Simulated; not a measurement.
# Mg2Se2O8, PBE: a self-consistent calculation at fixed positions

Program: an electronic-structure code (development build), plane waves with its own PAW datasets. The cell is disordered. It was generated, and needn't be a real material.

## Input

Lengths are in Å, energies in eV and positions fractional. Keys for the starting density, mixing and convergence are left out.

```yaml
crystal:
  lattice:
    - [5.513871, 0.513041, -0.672784]
    - [0.2195, 4.189997, 1.04908]
    - [0.250066, -0.296943, 6.594733]
  atoms:
    - { symbol: Mg, position: [0.846147, 0.481749, 0.777441] }
    - { symbol: Mg, position: [0.292682, 0.407832, 0.542534] }
    - { symbol: Se, position: [0.579556, 0.407997, 0.140799] }
    - { symbol: Se, position: [0.854212, 0.812822, 0.301887] }
    - { symbol: O, position: [0.433571, 0.831514, 0.704946] }
    - { symbol: O, position: [0.174265, 0.102399, 0.208304] }
    - { symbol: O, position: [0.89169, 0.271314, 0.422064] }
    - { symbol: O, position: [0.473846, 0.960385, 0.396398] }
    - { symbol: O, position: [0.946575, 0.912166, 0.958248] }
    - { symbol: O, position: [0.299444, 0.889761, 0.957798] }
    - { symbol: O, position: [0.163117, 0.564615, 0.148208] }
    - { symbol: O, position: [0.699888, 0.051784, 0.617456] }
kpoints:
  mp_grid: { grid: [3, 4, 3], shift: [0.0, 0.0, 0.0] }
magnetization:
  spin_polarized: false
scf:
  occupations: { method: fermi_dirac }
  lower_state_search: "off"
hamiltonian:
  pseudopotentials: { kind: paw }
  xc: pbe
basis:
  ecutwfc: 420
```

## Result

- Free energy: -19299.0694 eV per cell, -1608.2558 eV per atom (its zero depends on the PAW datasets)
- Energy extrapolated to zero smearing: -19298.9554 eV per cell
- Valence electrons: 100
- k-points at the start of the run: 19
- Spin: not polarised

Electrons near each atom are the smooth valence density's integral over a sphere (radii in Å: Mg 1.40, Se 1.40, O 0.95). The spheres may overlap, only waves up to 11 Å⁻¹ are summed, and the values aren't ionic charges.

| Atom | Electrons |
|---|---|
| Mg 1 | 8.59 |
| Mg 2 | 8.59 |
| Se 3 | 14.66 |
| Se 4 | 14.68 |
| O 5 | 5.35 |
| O 6 | 5.28 |
| O 7 | 5.42 |
| O 8 | 5.34 |
| O 9 | 5.35 |
| O 10 | 5.24 |
| O 11 | 5.32 |
| O 12 | 5.35 |

Long-wave Fourier components of the smooth valence density, as the integral over the cell of the density times exp(-iG·r), in electrons:

| h k l | d, Å | Re | Im |
|---|---|---|---|
| 0 0 1 | 6.431 | -1.95 | -17.5 |
| 1 0 0 | 5.510 | -0.20 | 9.14 |
| 1 0 -1 | 4.437 | -1.12 | -0.09 |
| 0 1 0 | 4.201 | -0.96 | 3.39 |
| 1 0 1 | 3.970 | 3.88 | -5.22 |
| 0 1 1 | 3.918 | -4.48 | 4.52 |
| 1 1 0 | 3.573 | 1.24 | 4.91 |
| 1 1 1 | 3.277 | 27.8 | -10.4 |
| 0 1 -1 | 3.218 | -3.93 | 5.78 |
| 0 0 2 | 3.216 | -8.64 | -6.17 |
| 1 -1 0 | 3.148 | 3.68 | -6.27 |
| 1 -1 -1 | 3.115 | 11.1 | -0.12 |
| 1 1 -1 | 2.990 | 3.13 | -2.74 |
| 1 0 -2 | 2.924 | 3.45 | -29.3 |

This state isn't known to be the ground state.
